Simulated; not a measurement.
# Ba4H4Br4, a composed functional: a self-consistent calculation at fixed positions

Program: an electronic-structure code (development build), plane waves with its own PAW datasets. The cell is strained, with displaced atoms. It was generated, and needn't be a real material.

## Input

Lengths are in Å, energies in eV and positions fractional. Keys for the starting density, mixing and convergence are left out.

```yaml
crystal:
  lattice:
    - [4.524481, -0.088803, -7.355196]
    - [-0.048313, 4.488652, 0.024879]
    - [4.480807, -0.007822, 7.328362]
  atoms:
    - { symbol: Ba, position: [0.418106, 0.50098, 0.592323] }
    - { symbol: Ba, position: [0.944886, 0.478922, 0.107095] }
    - { symbol: Ba, position: [0.340065, 0.026951, 0.16152] }
    - { symbol: Ba, position: [0.832453, 0.982765, 0.678095] }
    - { symbol: H, position: [0.011474, 0.95944, 0.010014] }
    - { symbol: H, position: [0.494022, 0.01731, 0.498894] }
    - { symbol: H, position: [0.249835, 0.502507, 0.263124] }
    - { symbol: H, position: [0.750482, 0.547454, 0.752824] }
    - { symbol: Br, position: [0.189081, 0.497128, 0.830387] }
    - { symbol: Br, position: [0.661381, 0.522967, 0.320258] }
    - { symbol: Br, position: [0.096615, 0.021925, 0.422484] }
    - { symbol: Br, position: [0.570774, 0.942135, 0.924659] }
kpoints:
  mp_grid: { grid: [3, 4, 3], shift: [0.5, 0.0, 0.5] }
magnetization:
  spin_polarized: false
scf:
  occupations: { method: cold, width: 0.1123 }
  lower_state_search: "off"
hamiltonian:
  pseudopotentials: { kind: paw }
  xc:
    exchange: { pbe: { weight: 1.0, kappa: 0.484, mu: 0.1125 } }
    correlation: pbe
basis:
  ecutwfc: 420
```

## Result

- Free energy: -34310.5929 eV per cell, -2859.2161 eV per atom (its zero depends on the PAW datasets)
- Energy extrapolated to zero smearing: -34310.5929 eV per cell
- Valence electrons: 72
- k-points at the start of the run: 19
- Spin: not polarised

Electrons near each atom are the smooth valence density's integral over a sphere (radii in Å: Ba 1.40, H 0.66, Br 1.40). The spheres may overlap, only waves up to 11 Å⁻¹ are summed, and the values aren't ionic charges.

| Atom | Electrons |
|---|---|
| Ba 1 | 7.37 |
| Ba 2 | 7.37 |
| Ba 3 | 7.36 |
| Ba 4 | 7.36 |
| H 5 | 0.64 |
| H 6 | 0.63 |
| H 7 | 0.65 |
| H 8 | 0.65 |
| Br 9 | 6.05 |
| Br 10 | 6.05 |
| Br 11 | 6.08 |
| Br 12 | 6.05 |

Long-wave Fourier components of the smooth valence density, as the integral over the cell of the density times exp(-iG·r), in electrons:

| h k l | d, Å | Re | Im |
|---|---|---|---|
| 1 0 0 | 7.695 | -1.29 | -2.53 |
| 0 0 1 | 7.656 | 0.62 | -0.53 |
| 1 0 -1 | 7.341 | 6.31 | 0.66 |
| 1 0 1 | 4.502 | -0.33 | -1.40 |
| 0 1 0 | 4.488 | -0.38 | 0.99 |
| 2 0 -1 | 4.311 | 3.21 | 2.18 |
| 1 0 -2 | 4.290 | -1.03 | -1.27 |
| 1 -1 0 | 3.918 | 2.75 | 2.35 |
| 0 1 -1 | 3.893 | 2.58 | 0.16 |
| 0 1 1 | 3.851 | -1.85 | 1.18 |
| 1 -1 -1 | 3.848 | 0.67 | -2.86 |
| 2 0 0 | 3.848 | 0.97 | 2.39 |
| 1 1 0 | 3.837 | -2.72 | -1.21 |
| 0 0 2 | 3.828 | -2.25 | -4.07 |

This state isn't known to be the ground state.
